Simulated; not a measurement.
# Li6Co2O8, PBE: a self-consistent calculation at fixed positions

Program: an electronic-structure code (development build), plane waves with its own PAW datasets. The cell is a known structure type with other elements put in, then strained and with its atoms displaced. It was generated, and needn't be a real material.

## Input

Lengths are in Å, energies in eV and positions fractional. Keys for the starting density, mixing and convergence are left out.

```yaml
crystal:
  lattice:
    - [5.989036, -0.051314, -0.025751]
    - [-0.043966, 5.090355, 0.008496]
    - [-0.020447, 0.007873, 4.750034]
  atoms:
    - { symbol: Li, position: [0.246086, 0.326482, 0.980509] }
    - { symbol: Li, position: [0.258856, 0.673626, 0.486929] }
    - { symbol: Li, position: [0.746096, 0.330129, 0.978236] }
    - { symbol: Li, position: [0.741832, 0.66922, 0.477895] }
    - { symbol: Li, position: [0.49892, 0.84127, 0.988081] }
    - { symbol: Li, position: [0.997575, 0.148338, 0.488501] }
    - { symbol: Co, position: [0.002723, 0.83438, 0.003055] }
    - { symbol: Co, position: [0.499612, 0.18708, 0.499734] }
    - { symbol: O, position: [0.220377, 0.687484, 0.896441] }
    - { symbol: O, position: [0.28785, 0.316728, 0.402952] }
    - { symbol: O, position: [0.792153, 0.690182, 0.892794] }
    - { symbol: O, position: [0.708172, 0.313748, 0.38982] }
    - { symbol: O, position: [0.001816, 0.103153, 0.897029] }
    - { symbol: O, position: [0.499432, 0.894354, 0.396624] }
    - { symbol: O, position: [0.504408, 0.18071, 0.825092] }
    - { symbol: O, position: [0.001916, 0.820691, 0.315076] }
kpoints:
  mp_grid: { grid: [3, 4, 4], shift: [0.5, 0.5, 0.5] }
magnetization:
  spin_polarized: false
scf:
  occupations: { method: fermi_dirac }
  lower_state_search: "off"
hamiltonian:
  pseudopotentials: { kind: paw }
  xc: pbe
basis:
  ecutwfc: 420
```

## Result

- Free energy: -16017.2417 eV per cell, -1001.0776 eV per atom (its zero depends on the PAW datasets)
- Energy extrapolated to zero smearing: -16017.2385 eV per cell
- Valence electrons: 100
- k-points at the start of the run: 24
- Spin: not polarised

Electrons near each atom are the smooth valence density's integral over a sphere (radii in Å: Li 1.40, Co 1.39, O 0.95). The spheres may overlap, only waves up to 11 Å⁻¹ are summed, and the values aren't ionic charges.

| Atom | Electrons |
|---|---|
| Li 1 | 3.98 |
| Li 2 | 4.09 |
| Li 3 | 4.14 |
| Li 4 | 4.00 |
| Li 5 | 3.90 |
| Li 6 | 3.77 |
| Co 7 | 22.27 |
| Co 8 | 22.03 |
| O 9 | 5.84 |
| O 10 | 5.96 |
| O 11 | 5.91 |
| O 12 | 5.99 |
| O 13 | 6.08 |
| O 14 | 5.88 |
| O 15 | 5.94 |
| O 16 | 6.03 |

Long-wave Fourier components of the smooth valence density, as its integral over the cell times exp(-iG·r), in electrons:

| h k l | d, Å | Re | Im |
|---|---|---|---|
| 1 0 0 | 5.988 | -0.60 | -0.43 |
| 0 1 0 | 5.090 | 16.3 | -0.56 |
| 0 0 1 | 4.750 | 0.27 | -0.23 |
| 1 -1 0 | 3.912 | 1.61 | -28.3 |
| 1 1 0 | 3.846 | 2.51 | 28.1 |
| 1 0 -1 | 3.737 | 30.3 | 0.59 |
| 1 0 1 | 3.706 | 30.7 | -0.69 |
| 0 1 1 | 3.478 | 3.28 | 25.2 |
| 0 1 -1 | 3.467 | 0.36 | 25.5 |
| 1 -1 -1 | 3.031 | 11.6 | 0.69 |
| 1 -1 1 | 3.008 | 10.5 | 0.03 |
| 2 0 0 | 2.994 | 22.6 | -0.44 |
| 1 1 -1 | 2.993 | 11.7 | 0.01 |
| 1 1 1 | 2.984 | 12.0 | -1.33 |

This state isn't known to be the ground state.
